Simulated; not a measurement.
# H4N2K2, r2SCAN: a self-consistent calculation at fixed positions

Program: an electronic-structure code (development build), plane waves with its own PAW datasets. The cell is a crystal's, with a point defect. It was generated, and needn't be a real material.

## Input

Lengths are in Å, energies in eV and positions fractional. Keys for the starting density, mixing and convergence are left out.

```yaml
crystal:
  lattice:
    - [4.434291, 0.021147, -0.055679]
    - [0.018002, 3.88055, 0.013041]
    - [-0.683234, 0.017782, 6.020565]
  atoms:
    - { symbol: H, position: [0.272159, 0.070388, 0.870333] }
    - { symbol: H, position: [0.678715, 0.508162, 0.111153] }
    - { symbol: "N", position: [0.719726, 0.963223, 0.101771] }
    - { symbol: H, position: [0.284512, 0.442738, 0.852276] }
    - { symbol: K, position: [0.22707, 0.248496, 0.282066] }
    - { symbol: K, position: [0.749506, 0.783816, 0.69156] }
    - { symbol: "N", position: [0.290527, 0.224588, 0.785249] }
    - { symbol: H, position: [0.724659, 0.709055, 0.243071] }
kpoints:
  mp_grid: { grid: [4, 5, 3], shift: [0.5, 0.5, 0.5] }
magnetization:
  spin_polarized: false
scf:
  occupations: { method: fermi_dirac }
  lower_state_search: "off"
hamiltonian:
  pseudopotentials: { kind: paw }
  xc: r2scan
basis:
  ecutwfc: 500
```

## Result

- Free energy: -3914.6301 eV per cell, -489.3288 eV per atom (its zero depends on the PAW datasets)
- Energy extrapolated to zero smearing: -3914.6093 eV per cell
- Valence electrons: 32
- k-points at the start of the run: 30
- Spin: not polarised

Electrons near each atom are the smooth valence density's integral over a sphere (radii in Å: H 0.66, N 1.02, K 1.40). The spheres may overlap, only waves up to 11 Å⁻¹ are summed, and the values aren't ionic charges.

| Atom | Electrons |
|---|---|
| H 1 | 1.51 |
| H 2 | 0.53 |
| N 3 | 4.55 |
| H 4 | 1.13 |
| K 5 | 7.88 |
| K 6 | 7.87 |
| N 7 | 5.52 |
| H 8 | 0.69 |

Long-wave Fourier components of the smooth valence density, as the integral over the cell of the density times exp(-iG·r), in electrons:

| h k l | d, Å | Re | Im |
|---|---|---|---|
| 0 0 1 | 6.011 | 2.49 | 1.43 |
| 1 0 0 | 4.400 | -1.70 | 0.04 |
| 0 1 0 | 3.880 | 5.24 | -3.34 |
| 1 0 -1 | 3.783 | 1.65 | 2.33 |
| 1 0 1 | 3.356 | -4.04 | -0.30 |
| 0 1 1 | 3.271 | -2.82 | -1.17 |
| 0 1 -1 | 3.250 | 7.06 | -1.05 |
| 0 0 2 | 3.006 | -11.5 | -2.76 |
| 1 1 0 | 2.925 | -15.5 | 2.99 |
| 1 -1 0 | 2.896 | 14.4 | 2.96 |
| 1 1 -1 | 2.715 | 1.50 | 3.88 |
| 1 -1 -1 | 2.703 | -3.77 | -1.01 |
| 1 0 -2 | 2.641 | -10.1 | 3.55 |
| 1 1 1 | 2.553 | -0.05 | -0.42 |

This state isn't known to be the ground state.
